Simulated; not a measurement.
# Eu2Nb2O6, PBE: a self-consistent calculation at fixed positions

Program: an electronic-structure code (development build), plane waves with its own PAW datasets. The cell matches entry 1561462 of the Crystallography Open Database, at 1.008 times its volume per atom.

## Input

Lengths are in Å, energies in eV and positions fractional. Keys for the starting density, mixing and convergence are left out.

```yaml
crystal:
  lattice:
    - [0.0, 5.702716, 0.0]
    - [5.702716, 0.0, 0.0]
    - [2.851358, 2.851358, -4.036896]
  atoms:
    - { symbol: Eu, position: [0.75, 0.25, 0.5] }
    - { symbol: Eu, position: [0.25, 0.75, 0.5] }
    - { symbol: Nb, position: [0.0, 0.0, 0.0] }
    - { symbol: Nb, position: [0.5, 0.5, 0.0] }
    - { symbol: O, position: [0.735, 0.235, 0.0] }
    - { symbol: O, position: [0.235, 0.265, 0.0] }
    - { symbol: O, position: [0.265, 0.765, 0.0] }
    - { symbol: O, position: [0.765, 0.735, 0.0] }
    - { symbol: O, position: [0.25, 0.25, 0.5] }
    - { symbol: O, position: [0.75, 0.75, 0.5] }
kpoints:
  mp_grid: { grid: [4, 4, 5], shift: [0.0, 0.0, 0.5] }
magnetization:
  spin_polarized: false
scf:
  occupations: { method: cold, width: 0.2946 }
  lower_state_search: "off"
hamiltonian:
  pseudopotentials: { kind: paw }
  xc: pbe
basis:
  ecutwfc: 420
```

## Result

- Free energy: -30040.8476 eV per cell, -3004.0848 eV per atom (its zero depends on the PAW datasets)
- Energy extrapolated to zero smearing: -30040.5390 eV per cell
- Valence electrons: 96
- k-points at the start of the run: 27
- Spin: not polarised

Electrons near each atom are the smooth valence density's integral over a sphere (radii in Å: Eu 1.40, Nb 1.40, O 0.95). The spheres may overlap, only waves up to 11 Å⁻¹ are summed, and the values aren't ionic charges.

| Atom | Electrons |
|---|---|
| Eu 1 | 14.72 |
| Eu 2 | 14.72 |
| Nb 3 | 12.07 |
| Nb 4 | 12.07 |
| O 5 | 5.74 |
| O 6 | 5.74 |
| O 7 | 5.74 |
| O 8 | 5.74 |
| O 9 | 5.75 |
| O 10 | 5.75 |

Long-wave Fourier components of the smooth valence density, as its integral over the cell times exp(-iG·r), in electrons:

| h k l | d, Å | Re | Im |
|---|---|---|---|
| 0 0 1 | 4.037 | 3.82 | 0.00 |
| 1 1 1 | 4.032 | 3.62 | 0.00 |
| 1 -1 0 | 4.032 | 3.62 | 0.00 |
| 1 1 0 | 2.853 | 22.4 | 0.00 |
| 1 1 2 | 2.853 | 22.4 | 0.00 |
| 1 -1 1 | 2.853 | 22.4 | 0.00 |
| 1 -1 -1 | 2.853 | 22.4 | 0.00 |
| 0 2 1 | 2.851 | 22.9 | 0.00 |
| 2 0 1 | 2.851 | 22.9 | 0.00 |
| 1 2 1 | 2.432 | 2.86 | 0.00 |
| 2 1 1 | 2.432 | -2.86 | 0.00 |
| 1 2 2 | 2.432 | 2.86 | 0.00 |
| 1 -2 0 | 2.432 | -2.86 | 0.00 |
| 1 -2 -1 | 2.432 | -2.86 | 0.00 |

This state isn't known to be the ground state.
